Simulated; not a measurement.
# Mn4C4O12, PBE +U: a self-consistent calculation at fixed positions

Program: an electronic-structure code (development build), plane waves with its own PAW datasets. The cell matches entry 1548822 of the Crystallography Open Database, at 0.982 times its volume per atom.

## Input

Lengths are in Å, energies in eV and positions fractional. Keys for the starting density, mixing and convergence are left out.

```yaml
crystal:
  lattice:
    - [2.37226207, 1.3696297, 5.18289311]
    - [-4.74452413, 2.73925941, 10.36578623]
    - [0.0, -2.73924947, 5.18289311]
  atoms:
    - { symbol: Mn, position: [0.0, 0.0, 0.0], spin: 4.5 }
    - { symbol: Mn, position: [0.0, 0.5, 0.0], spin: 4.5 }
    - { symbol: Mn, position: [0.5, 0.25, 0.5], spin: -4.5 }
    - { symbol: Mn, position: [0.5, 0.75, 0.5], spin: -4.5 }
    - { symbol: C, position: [0.25, 0.125, 0.25] }
    - { symbol: C, position: [0.25, 0.625, 0.25] }
    - { symbol: C, position: [0.75, 0.375, 0.75] }
    - { symbol: C, position: [0.75, 0.875, 0.75] }
    - { symbol: O, position: [0.5195, 0.49025, 0.25] }
    - { symbol: O, position: [0.5195, 0.99025, 0.25] }
    - { symbol: O, position: [0.25, 0.25975, 0.9805] }
    - { symbol: O, position: [0.25, 0.75975, 0.9805] }
    - { symbol: O, position: [0.9805, 0.125, 0.5195] }
    - { symbol: O, position: [0.9805, 0.625, 0.5195] }
    - { symbol: O, position: [0.4805, 0.00975, 0.75] }
    - { symbol: O, position: [0.4805, 0.50975, 0.75] }
    - { symbol: O, position: [0.75, 0.24025, 0.0195] }
    - { symbol: O, position: [0.75, 0.74025, 0.0195] }
    - { symbol: O, position: [0.0195, 0.375, 0.4805] }
    - { symbol: O, position: [0.0195, 0.875, 0.4805] }
kpoints:
  mp_grid: { grid: [5, 3, 5], shift: [0.0, 0.0, 0.0] }
magnetization:
  spin_polarized: true
scf:
  occupations: { method: fermi_dirac }
hamiltonian:
  pseudopotentials: { kind: paw }
  xc: pbe
  hubbard:
    projectors: all-electron-ortho-atomic
    sites: [{ species: Mn, l: d, u: 7.61, j: 0.58 }]
basis:
  ecutwfc: 420
```

## Result

- Free energy: -23403.4777 eV per cell, -1170.1739 eV per atom (its zero depends on the PAW datasets)
- Energy extrapolated to zero smearing: -23403.4777 eV per cell
- Valence electrons: 148
- k-points at the start of the run: 38
- Spin: collinear
- Total spin moment of the cell: about 0.0 μB

Electrons near each atom are the smooth valence density's integral over a sphere (radii in Å: Mn 1.40, C 1.06, O 0.95). The spheres may overlap, only waves up to 11 Å⁻¹ are summed, and the values aren't ionic charges. The spin moments are the program's own, from other spheres that don't overlap.

| Atom | Electrons | Spin moment, μB |
|---|---|---|
| Mn 1 | 14.04 | 4.30 |
| Mn 2 | 14.04 | 4.30 |
| Mn 3 | 14.04 | -4.30 |
| Mn 4 | 14.04 | -4.30 |
| C 5 | 6.06 | 0.00 |
| C 6 | 6.06 | 0.00 |
| C 7 | 6.06 | 0.00 |
| C 8 | 6.06 | 0.00 |
| O 9 | 6.01 | 0.00 |
| O 10 | 6.01 | 0.00 |
| O 11 | 6.01 | 0.00 |
| O 12 | 6.01 | 0.00 |
| O 13 | 6.01 | 0.00 |
| O 14 | 6.01 | 0.00 |
| O 15 | 6.01 | 0.00 |
| O 16 | 6.01 | 0.00 |
| O 17 | 6.01 | 0.00 |
| O 18 | 6.01 | 0.00 |
| O 19 | 6.01 | 0.00 |
| O 20 | 6.01 | 0.00 |

Long-wave Fourier components of the smooth valence density, as its integral over the cell times exp(-iG·r), in electrons:

| h k l | d, Å | Re | Im |
|---|---|---|---|
| 1 2 0 | 3.633 | 20.8 | 0.00 |
| 0 2 1 | 3.633 | 20.8 | 0.00 |
| 1 0 1 | 3.633 | 20.8 | 0.00 |
| 1 4 1 | 2.824 | 60.1 | 0.00 |
| 2 2 1 | 2.824 | 60.1 | 0.00 |
| 1 2 2 | 2.824 | 60.1 | 0.00 |
| 2 4 2 | 2.591 | -17.7 | 0.00 |
| 0 2 -1 | 2.372 | 23.0 | 0.00 |
| 1 0 -1 | 2.372 | 23.0 | 0.00 |
| 1 -2 0 | 2.372 | 23.0 | 0.00 |
| 1 4 0 | 2.157 | -29.9 | 0.00 |
| 2 2 0 | 2.157 | 29.9 | 0.00 |
| 0 4 1 | 2.157 | 29.9 | 0.00 |
| 2 0 1 | 2.157 | -29.9 | 0.00 |

This state isn't known to be the ground state.
